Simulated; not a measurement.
# RbCrP2Se7, r2SCAN: a self-consistent calculation at fixed positions

Program: an electronic-structure code (development build), plane waves with its own PAW datasets. The cell is a known structure type with other elements put in, at an estimated volume. It was generated, and needn't be a real material.

## Input

Lengths are in Å, energies in eV and positions fractional. Keys for the starting density, mixing and convergence are left out.

```yaml
crystal:
  lattice:
    - [4.500078, 5.002876, 0.0]
    - [4.500078, -5.002876, 0.0]
    - [0.932341, 0.0, -7.013743]
  atoms:
    - { symbol: Rb, position: [0.89716, 0.10284, 0.0] }
    - { symbol: Cr, position: [0.48837, 0.51163, 0.5] }
    - { symbol: P, position: [0.94007, 0.66113, 0.5753] }
    - { symbol: P, position: [0.33887, 0.05993, 0.4247] }
    - { symbol: Se, position: [0.67587, 0.64289, 0.7663] }
    - { symbol: Se, position: [0.35711, 0.32413, 0.2337] }
    - { symbol: Se, position: [0.84387, 0.52393, 0.3352] }
    - { symbol: Se, position: [0.47607, 0.15613, 0.6648] }
    - { symbol: Se, position: [0.17438, 0.54942, 0.7166] }
    - { symbol: Se, position: [0.45058, 0.82562, 0.2834] }
    - { symbol: Se, position: [0.0073, 0.9927, 0.5] }
kpoints:
  mp_grid: { grid: [3, 3, 3], shift: [0.5, 0.5, 0.0] }
magnetization:
  spin_polarized: false
scf:
  occupations: { method: fermi_dirac }
  lower_state_search: "off"
hamiltonian:
  pseudopotentials: { kind: paw }
  xc: r2scan
basis:
  ecutwfc: 500
```

## Result

- Free energy: -46529.3753 eV per cell, -4229.9432 eV per atom (its zero depends on the PAW datasets)
- Energy extrapolated to zero smearing: -46529.2363 eV per cell
- Valence electrons: 145
- k-points at the start of the run: 10
- Spin: not polarised

Electrons near each atom are the smooth valence density's integral over a sphere (radii in Å: Rb 1.40, Cr 1.40, P 1.39, Se 1.40). The spheres may overlap, only waves up to 11 Å⁻¹ are summed, and the values aren't ionic charges.

| Atom | Electrons |
|---|---|
| Rb 1 | 7.46 |
| Cr 2 | 13.27 |
| P 3 | 5.44 |
| P 4 | 5.44 |
| Se 5 | 15.19 |
| Se 6 | 15.19 |
| Se 7 | 15.20 |
| Se 8 | 15.20 |
| Se 9 | 15.22 |
| Se 10 | 15.22 |
| Se 11 | 15.21 |

Long-wave Fourier components of the smooth valence density, as its integral over the cell times exp(-iG·r), in electrons:

| h k l | d, Å | Re | Im |
|---|---|---|---|
| 0 0 1 | 7.014 | -45.5 | 0.00 |
| 0 1 0 | 6.659 | -19.9 | 4.96 |
| 1 0 0 | 6.659 | -19.9 | -4.96 |
| 0 1 1 | 5.085 | -0.21 | -10.9 |
| 1 0 1 | 5.085 | -0.21 | 10.9 |
| 1 -1 0 | 5.003 | 21.6 | -10.9 |
| 0 1 -1 | 4.608 | 9.91 | -0.17 |
| 1 0 -1 | 4.608 | 9.91 | 0.17 |
| 1 1 0 | 4.461 | -7.64 | 0.00 |
| 1 -1 1 | 4.073 | -9.31 | 17.1 |
| 1 -1 -1 | 4.073 | -9.31 | 17.1 |
| 1 1 1 | 4.011 | -24.8 | 0.00 |
| 1 1 -1 | 3.558 | 11.7 | 0.00 |
| 0 0 2 | 3.507 | -27.1 | 0.00 |

This state isn't known to be the ground state.
